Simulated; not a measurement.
# HgO2Rb2, r2SCAN: a self-consistent calculation at fixed positions

Program: an electronic-structure code (development build), plane waves with its own PAW datasets. The cell matches entry 1540109 of the Crystallography Open Database, at 0.988 times its volume per atom.

## Input

Lengths are in Å, energies in eV and positions fractional. Keys for the starting density, mixing and convergence are left out.

```yaml
crystal:
  lattice:
    - [0.0, 4.122406, 0.0]
    - [4.122406, 0.0, 0.0]
    - [2.061203, 2.061203, -7.090956]
  atoms:
    - { symbol: Hg, position: [0.0, 0.0, 0.0] }
    - { symbol: O, position: [0.1387, 0.1387, 0.7226] }
    - { symbol: O, position: [0.8613, 0.8613, 0.2774] }
    - { symbol: Rb, position: [0.333, 0.333, 0.334] }
    - { symbol: Rb, position: [0.667, 0.667, 0.666] }
kpoints:
  mp_grid: { grid: [5, 5, 3], shift: [0.0, 0.0, 0.0] }
magnetization:
  spin_polarized: false
scf:
  occupations: { method: tetrahedron }
  lower_state_search: "off"
hamiltonian:
  pseudopotentials: { kind: paw }
  xc: r2scan
basis:
  ecutwfc: 500
```

## Result

- Free energy: -21521.5559 eV per cell, -4304.3112 eV per atom (its zero depends on the PAW datasets)
- Valence electrons: 50
- k-points at the start of the run: 24
- Spin: not polarised

Electrons near each atom are the smooth valence density's integral over a sphere (radii in Å: Hg 1.40, O 0.95, Rb 1.40). The spheres may overlap, only waves up to 11 Å⁻¹ are summed, and the values aren't ionic charges.

| Atom | Electrons |
|---|---|
| Hg 1 | 18.89 |
| O 2 | 5.61 |
| O 3 | 5.61 |
| Rb 4 | 7.49 |
| Rb 5 | 7.49 |

Long-wave Fourier components of the smooth valence density, as its integral over the cell times exp(-iG·r), in electrons:

| h k l | d, Å | Re | Im |
|---|---|---|---|
| 0 0 1 | 7.091 | 8.42 | 0.00 |
| 0 1 0 | 3.959 | 16.2 | 0.00 |
| 0 1 1 | 3.959 | 16.2 | 0.00 |
| 1 0 0 | 3.959 | 16.2 | 0.00 |
| 1 0 1 | 3.959 | 16.2 | 0.00 |
| 0 0 2 | 3.546 | -0.64 | 0.00 |
| 0 1 2 | 3.107 | 13.5 | 0.00 |
| 0 1 -1 | 3.107 | 13.5 | 0.00 |
| 1 0 2 | 3.107 | 13.5 | 0.00 |
| 1 0 -1 | 3.107 | 13.5 | 0.00 |
| 1 1 1 | 2.915 | 29.0 | 0.00 |
| 1 -1 0 | 2.915 | 29.0 | 0.00 |
| 1 1 0 | 2.696 | 6.21 | 0.00 |
| 1 1 2 | 2.696 | 6.20 | 0.00 |

This state isn't known to be the ground state.
